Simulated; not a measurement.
# Zn12Sc, a composed functional: a self-consistent calculation at fixed positions

Program: an electronic-structure code (development build), plane waves with its own PAW datasets. The cell is strained, with displaced atoms. It was generated, and needn't be a real material.

## Input

Lengths are in Å, energies in eV and positions fractional. Keys for the starting density, mixing and convergence are left out.

```yaml
crystal:
  lattice:
    - [0.043794, 0.041835, 4.947771]
    - [4.246216, -4.301019, 2.475564]
    - [4.350644, 4.449241, -2.400468]
  atoms:
    - { symbol: Zn, position: [0.491897, 0.014276, 0.502946] }
    - { symbol: Zn, position: [0.516442, 0.4824, 6.9e-05] }
    - { symbol: Zn, position: [0.996167, 0.974324, 0.48292] }
    - { symbol: Zn, position: [0.994701, 0.5082, 0.996162] }
    - { symbol: Sc, position: [0.9859, 0.007449, 0.982895] }
    - { symbol: Zn, position: [0.001051, 0.365158, 0.381193] }
    - { symbol: Zn, position: [0.365706, 0.621792, 0.354194] }
    - { symbol: Zn, position: [0.023136, 0.63455, 0.661753] }
    - { symbol: Zn, position: [0.649268, 0.365631, 0.635338] }
    - { symbol: Zn, position: [0.497066, 0.768326, 0.768945] }
    - { symbol: Zn, position: [0.279085, 0.219546, 0.772024] }
    - { symbol: Zn, position: [0.519974, 0.229301, 0.216748] }
    - { symbol: Zn, position: [0.725608, 0.774458, 0.229565] }
kpoints:
  mp_grid: { grid: [4, 3, 3], shift: [0.0, 0.5, 0.0] }
magnetization:
  spin_polarized: false
scf:
  occupations: { method: gaussian, width: 0.0179 }
  lower_state_search: "off"
hamiltonian:
  pseudopotentials: { kind: paw }
  xc: { exchange: slater, correlation: lda }
basis:
  ecutwfc: 420
```

## Result

- Free energy: -41045.2845 eV per cell, -3157.3296 eV per atom (its zero depends on the PAW datasets)
- Energy extrapolated to zero smearing: -41045.2837 eV per cell
- Valence electrons: 155
- k-points at the start of the run: 19
- Spin: not polarised

Electrons near each atom are the smooth valence density's integral over a sphere (radii in Å: Zn 1.40, Sc 1.40). The spheres may overlap, only waves up to 11 Å⁻¹ are summed, and the values aren't ionic charges.

| Atom | Electrons |
|---|---|
| Zn 1 | 11.68 |
| Zn 2 | 11.74 |
| Zn 3 | 11.70 |
| Zn 4 | 11.70 |
| Sc 5 | 9.42 |
| Zn 6 | 11.44 |
| Zn 7 | 11.51 |
| Zn 8 | 11.55 |
| Zn 9 | 11.51 |
| Zn 10 | 11.56 |
| Zn 11 | 11.63 |
| Zn 12 | 11.57 |
| Zn 13 | 11.56 |

Long-wave Fourier components of the smooth valence density, as its integral over the cell times exp(-iG·r), in electrons:

| h k l | d, Å | Re | Im |
|---|---|---|---|
| 0 0 1 | 6.250 | -11.7 | 1.87 |
| 0 1 0 | 6.042 | -13.8 | -0.82 |
| 0 1 -1 | 4.394 | -13.4 | 0.03 |
| 1 0 0 | 4.341 | -7.69 | 2.02 |
| 1 1 0 | 4.319 | -5.21 | 3.55 |
| 0 1 1 | 4.296 | -13.6 | -0.77 |
| 1 1 -1 | 4.281 | -8.29 | 2.50 |
| 1 0 -1 | 4.255 | -10.1 | 0.74 |
| 1 0 1 | 3.129 | 8.10 | 3.69 |
| 0 0 2 | 3.125 | 1.18 | 2.70 |
| 1 1 1 | 3.103 | 7.84 | -1.47 |
| 1 1 -2 | 3.061 | 5.13 | -1.89 |
| 1 -1 0 | 3.052 | 4.66 | -3.26 |
| 1 0 -2 | 3.035 | 7.13 | -3.83 |

This state isn't known to be the ground state.
